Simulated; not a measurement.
# InSiS3, a composed functional: a self-consistent calculation at fixed positions

Program: an electronic-structure code (development build), plane waves with its own PAW datasets. The cell is a known structure type with other elements put in, at an estimated volume. It was generated, and needn't be a real material.

## Input

Lengths are in Å, energies in eV and positions fractional. Keys for the starting density, mixing and convergence are left out.

```yaml
crystal:
  lattice:
    - [3.166211, 5.484037, 0.0]
    - [-3.166211, 5.484037, 0.0]
    - [0.0, 0.0, 6.385484]
  atoms:
    - { symbol: In, position: [0.3333, 0.3334, 0.4999] }
    - { symbol: Si, position: [0.0, 0.0, 0.3382] }
    - { symbol: S, position: [0.0, 0.6601, 0.23403] }
    - { symbol: S, position: [0.3399, 0.0, 0.23403] }
    - { symbol: S, position: [0.6601, 0.3399, 0.23403] }
kpoints:
  mp_grid: { grid: [4, 4, 3], shift: [0.0, 0.0, 0.0] }
magnetization:
  spin_polarized: false
scf:
  occupations: { method: fermi_dirac, width: 0.0602 }
  lower_state_search: "off"
hamiltonian:
  pseudopotentials: { kind: paw }
  xc: { exchange: slater, correlation: pbe }
basis:
  ecutwfc: 420
```

## Result

- Free energy: -8551.4619 eV per cell, -1710.2924 eV per atom (its zero depends on the PAW datasets)
- Energy extrapolated to zero smearing: -8551.4337 eV per cell
- Valence electrons: 35
- k-points at the start of the run: 26
- Spin: not polarised

Electrons near each atom are the smooth valence density's integral over a sphere (radii in Å: In 1.40, Si 1.40, S 1.32). The spheres may overlap, only waves up to 11 Å⁻¹ are summed, and the values aren't ionic charges.

| Atom | Electrons |
|---|---|
| In 1 | 11.30 |
| Si 2 | 3.25 |
| S 3 | 5.09 |
| S 4 | 5.09 |
| S 5 | 5.09 |

Long-wave Fourier components of the smooth valence density, as its integral over the cell times exp(-iG·r), in electrons:

| h k l | d, Å | Re | Im |
|---|---|---|---|
| 0 0 1 | 6.386 | -11.1 | -17.6 |
| 0 1 0 | 5.484 | -3.16 | -9.16 |
| 1 0 0 | 5.484 | -3.16 | -9.17 |
| 1 1 0 | 5.484 | -3.16 | 9.17 |
| 0 1 1 | 4.160 | 3.79 | 6.73 |
| 0 1 -1 | 4.160 | 3.82 | 9.46 |
| 1 0 1 | 4.160 | 3.79 | 6.73 |
| 1 0 -1 | 4.160 | 3.82 | 9.46 |
| 1 1 1 | 4.160 | 3.82 | -9.46 |
| 1 1 -1 | 4.160 | 3.79 | -6.73 |
| 0 0 2 | 3.193 | -1.04 | -0.35 |
| 1 -1 0 | 3.166 | 4.77 | -7.21 |
| 1 2 0 | 3.166 | 4.77 | -7.22 |
| 2 1 0 | 3.166 | 4.77 | 7.21 |

This state isn't known to be the ground state.
